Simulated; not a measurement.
# Na4Au4O8, a composed functional: a self-consistent calculation at fixed positions

Program: an electronic-structure code (development build), plane waves with its own PAW datasets. The cell is strained, with displaced atoms. It was generated, and needn't be a real material.

## Input

Lengths are in Å, energies in eV and positions fractional. Keys for the starting density, mixing and convergence are left out.

```yaml
crystal:
  lattice:
    - [7.888466, -0.093081, -0.020064]
    - [2.040052, -5.641318, -0.119466]
    - [0.01464, -0.11442, -5.780983]
  atoms:
    - { symbol: Na, position: [0.166389, 0.359614, 0.758545] }
    - { symbol: Na, position: [0.67969, 0.363932, 0.733849] }
    - { symbol: Na, position: [0.340574, 0.638173, 0.25595] }
    - { symbol: Na, position: [0.835179, 0.639902, 0.243964] }
    - { symbol: Au, position: [0.458228, 0.066633, 0.764284] }
    - { symbol: Au, position: [0.02687, 0.03888, 0.756669] }
    - { symbol: Au, position: [0.029694, 0.968059, 0.247934] }
    - { symbol: Au, position: [0.48794, 0.965544, 0.259149] }
    - { symbol: O, position: [0.036114, 0.808477, 0.966395] }
    - { symbol: O, position: [0.554625, 0.800385, 0.995309] }
    - { symbol: O, position: [0.43846, 0.211533, 0.490714] }
    - { symbol: O, position: [0.933229, 0.238106, 0.51093] }
    - { symbol: O, position: [0.480303, 0.207636, 0.001755] }
    - { symbol: O, position: [0.933636, 0.271318, 0.001561] }
    - { symbol: O, position: [0.068163, 0.763499, 0.521677] }
    - { symbol: O, position: [0.569725, 0.738312, 0.466289] }
kpoints:
  mp_grid: { grid: [3, 3, 3], shift: [0.0, 0.0, 0.0] }
magnetization:
  spin_polarized: false
scf:
  occupations: { method: fermi_dirac }
  lower_state_search: "off"
hamiltonian:
  pseudopotentials: { kind: paw }
  xc: { exchange: b88, correlation: lyp }
basis:
  ecutwfc: 420
```

## Result

- Free energy: -63198.6125 eV per cell, -3949.9133 eV per atom (its zero depends on the PAW datasets)
- Energy extrapolated to zero smearing: -63198.5981 eV per cell
- Valence electrons: 160
- k-points at the start of the run: 14
- Spin: not polarised

Electrons near each atom are the smooth valence density's integral over a sphere (radii in Å: Na 1.40, Au 1.40, O 0.95). The spheres may overlap, only waves up to 11 Å⁻¹ are summed, and the values aren't ionic charges.

| Atom | Electrons |
|---|---|
| Na 1 | 8.57 |
| Na 2 | 8.32 |
| Na 3 | 8.41 |
| Na 4 | 8.30 |
| Au 5 | 19.24 |
| Au 6 | 18.96 |
| Au 7 | 18.27 |
| Au 8 | 19.13 |
| O 9 | 5.84 |
| O 10 | 5.79 |
| O 11 | 5.88 |
| O 12 | 5.74 |
| O 13 | 5.94 |
| O 14 | 5.61 |
| O 15 | 5.64 |
| O 16 | 5.83 |

Long-wave Fourier components of the smooth valence density, as its integral over the cell times exp(-iG·r), in electrons:

| h k l | d, Å | Re | Im |
|---|---|---|---|
| 1 0 0 | 7.386 | 0.17 | -8.86 |
| 0 0 1 | 5.777 | 1.01 | 0.73 |
| 0 1 0 | 5.614 | 47.7 | -3.95 |
| 1 1 0 | 5.495 | -1.36 | -10.3 |
| 1 0 -1 | 4.571 | -2.20 | -3.64 |
| 1 0 1 | 4.531 | 3.96 | 5.56 |
| 0 1 1 | 4.109 | 40.8 | -1.68 |
| 1 1 1 | 4.048 | -3.97 | 0.57 |
| 0 1 -1 | 3.948 | -32.6 | -0.43 |
| 1 1 -1 | 3.918 | -0.79 | 1.27 |
| 1 -1 0 | 3.863 | -0.54 | -11.9 |
| 2 1 0 | 3.748 | 70.5 | -4.18 |
| 2 0 0 | 3.693 | 65.1 | -0.42 |
| 1 -1 -1 | 3.260 | -6.56 | -2.56 |

This state isn't known to be the ground state.
